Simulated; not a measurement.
# Te2HoBa, a composed functional: a self-consistent calculation at fixed positions

Program: an electronic-structure code (development build), plane waves with its own PAW datasets. The cell is a known structure type with other elements put in, at an estimated volume. It was generated, and needn't be a real material.

## Input

Lengths are in Å, energies in eV and positions fractional. Keys for the starting density, mixing and convergence are left out.

```yaml
crystal:
  lattice:
    - [2.126428, 3.68308, 0.0]
    - [-2.126428, 3.68308, 0.0]
    - [-2.126428, 1.22769, 8.008198]
  atoms:
    - { symbol: Te, position: [0.23239, 0.53522, 0.69717] }
    - { symbol: Te, position: [0.76761, 0.46478, 0.30283] }
    - { symbol: Ho, position: [0.5, 0.0, 0.5] }
    - { symbol: Ba, position: [0.0, 0.0, 0.0] }
kpoints:
  mp_grid: { grid: [5, 5, 3], shift: [0.0, 0.0, 0.0] }
magnetization:
  spin_polarized: false
scf:
  occupations: { method: fermi_dirac }
  lower_state_search: standard
hamiltonian:
  pseudopotentials: { kind: paw }
  xc: { exchange: r2scan, correlation: pbe }
basis:
  ecutwfc: 500
```

## Result

- Free energy: -31285.9550 eV per cell, -7821.4888 eV per atom (its zero depends on the PAW datasets)
- Energy extrapolated to zero smearing: -31285.7542 eV per cell
- Valence electrons: 63
- k-points at the start of the run: 24
- Spin: not polarised

Electrons near each atom are the smooth valence density's integral over a sphere (radii in Å: Te 1.40, Ho 1.40, Ba 1.40). The spheres may overlap, only waves up to 11 Å⁻¹ are summed, and the values aren't ionic charges.

| Atom | Electrons |
|---|---|
| Te 1 | 14.36 |
| Te 2 | 14.36 |
| Ho 3 | 19.04 |
| Ba 4 | 7.39 |

Long-wave Fourier components of the smooth valence density, as its integral over the cell times exp(-iG·r), in electrons:

| h k l | d, Å | Re | Im |
|---|---|---|---|
| 0 0 1 | 8.008 | -20.7 | 0.00 |
| 0 0 2 | 4.004 | 2.56 | 0.00 |
| 0 1 1 | 3.640 | -8.17 | 0.00 |
| 1 0 0 | 3.640 | -8.18 | 0.00 |
| 1 1 0 | 3.640 | -8.18 | 0.00 |
| 0 1 0 | 3.521 | -1.62 | 0.00 |
| 1 0 -1 | 3.521 | -1.62 | 0.00 |
| 1 1 1 | 3.521 | -1.62 | 0.00 |
| 0 1 2 | 3.140 | 35.5 | 0.00 |
| 1 1 -1 | 3.140 | 35.5 | 0.00 |
| 1 0 1 | 3.140 | 35.5 | 0.00 |
| 0 1 -1 | 2.923 | -0.45 | 0.00 |
| 1 0 -2 | 2.923 | -0.45 | 0.00 |
| 1 1 2 | 2.923 | -0.45 | 0.00 |

This state isn't known to be the ground state.
